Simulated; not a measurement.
# Li2In2, a composed functional: a self-consistent calculation at fixed positions

Program: an electronic-structure code (development build), plane waves with its own PAW datasets. The cell is a known structure type with other elements put in, at an estimated volume. It was generated, and needn't be a real material.

## Input

Lengths are in Å, energies in eV and positions fractional. Keys for the starting density, mixing and convergence are left out.

```yaml
crystal:
  lattice:
    - [0.0, 3.340748, 3.340748]
    - [3.340748, 0.0, 3.340748]
    - [3.340748, 3.340748, 0.0]
  atoms:
    - { symbol: Li, position: [0.5, 0.5, 0.5] }
    - { symbol: Li, position: [0.75, 0.75, 0.75] }
    - { symbol: In, position: [0.0, 0.0, 0.0] }
    - { symbol: In, position: [0.25, 0.25, 0.25] }
kpoints:
  mp_grid: { grid: [5, 5, 5], shift: [0.0, 0.0, 0.0] }
magnetization:
  spin_polarized: false
scf:
  occupations: { method: fermi_dirac }
  lower_state_search: "off"
hamiltonian:
  pseudopotentials: { kind: paw }
  xc: { exchange: r2scan, correlation: pbe }
basis:
  ecutwfc: 500
```

## Result

- Free energy: -11634.5252 eV per cell, -2908.6313 eV per atom (its zero depends on the PAW datasets)
- Energy extrapolated to zero smearing: -11634.5174 eV per cell
- Valence electrons: 32
- k-points at the start of the run: 10
- Spin: not polarised

Electrons near each atom are the smooth valence density's integral over a sphere (radii in Å: Li 1.40, In 1.40). The spheres may overlap, only waves up to 11 Å⁻¹ are summed, and the values aren't ionic charges.

| Atom | Electrons |
|---|---|
| Li 1 | 2.61 |
| Li 2 | 2.61 |
| In 3 | 11.57 |
| In 4 | 11.57 |

Long-wave Fourier components of the smooth valence density, as its integral over the cell times exp(-iG·r), in electrons:

| h k l | d, Å | Re | Im |
|---|---|---|---|
| 0 0 1 | 3.858 | 7.10 | -7.10 |
| 0 1 0 | 3.858 | 7.10 | -7.10 |
| 1 0 0 | 3.858 | 7.10 | -7.10 |
| 1 1 1 | 3.858 | 7.10 | 7.10 |
| 1 2 1 | 2.362 | 14.9 | 0.00 |
| 2 1 1 | 2.362 | 14.9 | 0.00 |
| 0 1 -1 | 2.362 | 14.9 | 0.00 |
| 1 0 -1 | 2.362 | 14.9 | 0.00 |
| 1 1 2 | 2.362 | 14.9 | 0.00 |
| 1 -1 0 | 2.362 | 14.9 | 0.00 |
| 0 1 2 | 2.014 | 3.25 | 3.25 |
| 0 2 1 | 2.014 | 3.25 | 3.25 |
| 1 0 2 | 2.014 | 3.25 | 3.25 |
| 1 1 -1 | 2.014 | 3.25 | -3.25 |

This state isn't known to be the ground state.
